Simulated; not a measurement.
# N2P4S3, r2SCAN: a self-consistent calculation at fixed positions

Program: an electronic-structure code (development build), plane waves with its own PAW datasets. The cell is a known structure type with other elements put in, then strained and with its atoms displaced. It was generated, and needn't be a real material.

## Input

Lengths are in Å, energies in eV and positions fractional. Keys for the starting density, mixing and convergence are left out.

```yaml
crystal:
  lattice:
    - [-0.001041, 3.543585, 0.010403]
    - [6.022814, -1.773545, -0.023275]
    - [0.168066, 1.751021, -7.109304]
  atoms:
    - { symbol: "N", position: [0.286836, 0.961238, 0.348936] }
    - { symbol: "N", position: [0.728663, 0.079576, 0.631123] }
    - { symbol: P, position: [0.281011, 0.720905, 0.126755] }
    - { symbol: P, position: [0.65412, 0.288265, 0.864881] }
    - { symbol: S, position: [0.385582, 0.545821, 0.749719] }
    - { symbol: S, position: [0.589945, 0.448887, 0.204493] }
    - { symbol: S, position: [0.98764, 0.013612, 0.000264] }
    - { symbol: P, position: [0.071133, 0.849466, 0.655023] }
    - { symbol: P, position: [0.897352, 0.139657, 0.336237] }
kpoints:
  mp_grid: { grid: [5, 3, 3], shift: [0.0, 0.5, 0.0] }
magnetization:
  spin_polarized: false
scf:
  occupations: { method: fermi_dirac, width: 0.0394 }
  lower_state_search: "off"
hamiltonian:
  pseudopotentials: { kind: paw }
  xc: r2scan
basis:
  ecutwfc: 500
```

## Result

- Free energy: -6517.8953 eV per cell, -724.2106 eV per atom (its zero depends on the PAW datasets)
- Energy extrapolated to zero smearing: -6517.8924 eV per cell
- Valence electrons: 48
- k-points at the start of the run: 23
- Spin: not polarised

Electrons near each atom are the smooth valence density's integral over a sphere (radii in Å: N 1.02, P 1.39, S 1.32). The spheres may overlap, only waves up to 11 Å⁻¹ are summed, and the values aren't ionic charges.

| Atom | Electrons |
|---|---|
| N 1 | 4.66 |
| N 2 | 4.60 |
| P 3 | 4.14 |
| P 4 | 4.25 |
| S 5 | 5.24 |
| S 6 | 5.23 |
| S 7 | 5.28 |
| P 8 | 4.06 |
| P 9 | 4.35 |

Long-wave Fourier components of the smooth valence density, as its integral over the cell times exp(-iG·r), in electrons:

| h k l | d, Å | Re | Im |
|---|---|---|---|
| 0 0 1 | 7.114 | 1.88 | -0.11 |
| 0 1 0 | 6.020 | 6.89 | -1.46 |
| 0 1 1 | 4.657 | -4.55 | -1.12 |
| 0 1 -1 | 4.536 | -4.78 | 1.18 |
| 0 0 2 | 3.557 | -6.33 | -2.11 |
| 1 -1 0 | 3.317 | -0.06 | -0.28 |
| 1 0 1 | 3.307 | -2.53 | -0.06 |
| 1 0 0 | 3.304 | -1.29 | -0.07 |
| 1 -1 1 | 3.297 | -1.16 | -0.58 |
| 0 1 2 | 3.099 | 8.21 | 1.32 |
| 0 1 -2 | 3.027 | 2.42 | -1.50 |
| 0 2 0 | 3.010 | 7.76 | -1.42 |
| 0 2 1 | 2.799 | 1.25 | -0.02 |
| 1 -1 -1 | 2.780 | 7.35 | -0.47 |

This state isn't known to be the ground state.
